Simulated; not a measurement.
# BC, r2SCAN: a self-consistent calculation at fixed positions

Program: an electronic-structure code (development build), plane waves with its own PAW datasets. The cell is a known structure type with other elements put in, at an estimated volume. It was generated, and needn't be a real material.

## Input

Lengths are in Å, energies in eV and positions fractional. Keys for the starting density, mixing and convergence are left out.

```yaml
crystal:
  lattice:
    - [0.0, 1.851384, 1.851384]
    - [1.851384, 0.0, 1.851384]
    - [1.851384, 1.851384, 0.0]
  atoms:
    - { symbol: B, position: [0.0, 0.0, 0.0] }
    - { symbol: C, position: [0.25, 0.25, 0.25] }
kpoints:
  mp_grid: { grid: [8, 8, 8], shift: [0.0, 0.0, 0.0] }
magnetization:
  spin_polarized: false
scf:
  occupations: { method: fermi_dirac }
  lower_state_search: "off"
hamiltonian:
  pseudopotentials: { kind: paw }
  xc: r2scan
basis:
  ecutwfc: 500
```

## Result

- Free energy: -407.2223 eV per cell, -203.6112 eV per atom (its zero depends on the PAW datasets)
- Energy extrapolated to zero smearing: -407.2138 eV per cell
- Valence electrons: 7
- k-points at the start of the run: 29
- Spin: not polarised

Electrons near each atom are the smooth valence density's integral over a sphere (radii in Å: B 1.15, C 1.06). The spheres may overlap, only waves up to 11 Å⁻¹ are summed, and the values aren't ionic charges.

| Atom | Electrons |
|---|---|
| B 1 | 3.94 |
| C 2 | 4.34 |

Long-wave Fourier components of the smooth valence density, as its integral over the cell times exp(-iG·r), in electrons:

| h k l | d, Å | Re | Im |
|---|---|---|---|
| 1 1 1 | 2.138 | 0.68 | 1.47 |
| 0 0 1 | 2.138 | 0.68 | -1.47 |
| 0 1 0 | 2.138 | 0.68 | -1.47 |
| 1 0 0 | 2.138 | 0.68 | -1.47 |
| 0 1 1 | 1.851 | -0.63 | 0.00 |
| 1 0 1 | 1.851 | -0.63 | 0.00 |
| 1 1 0 | 1.851 | -0.63 | 0.00 |
| 1 2 1 | 1.309 | 0.20 | 0.00 |
| 2 1 1 | 1.309 | 0.20 | 0.00 |
| 0 1 -1 | 1.309 | 0.20 | 0.00 |
| 1 0 -1 | 1.309 | 0.20 | 0.00 |
| 1 1 2 | 1.309 | 0.20 | 0.00 |
| 1 -1 0 | 1.309 | 0.20 | 0.00 |
| 0 1 2 | 1.116 | -0.10 | 0.02 |

This state isn't known to be the ground state.
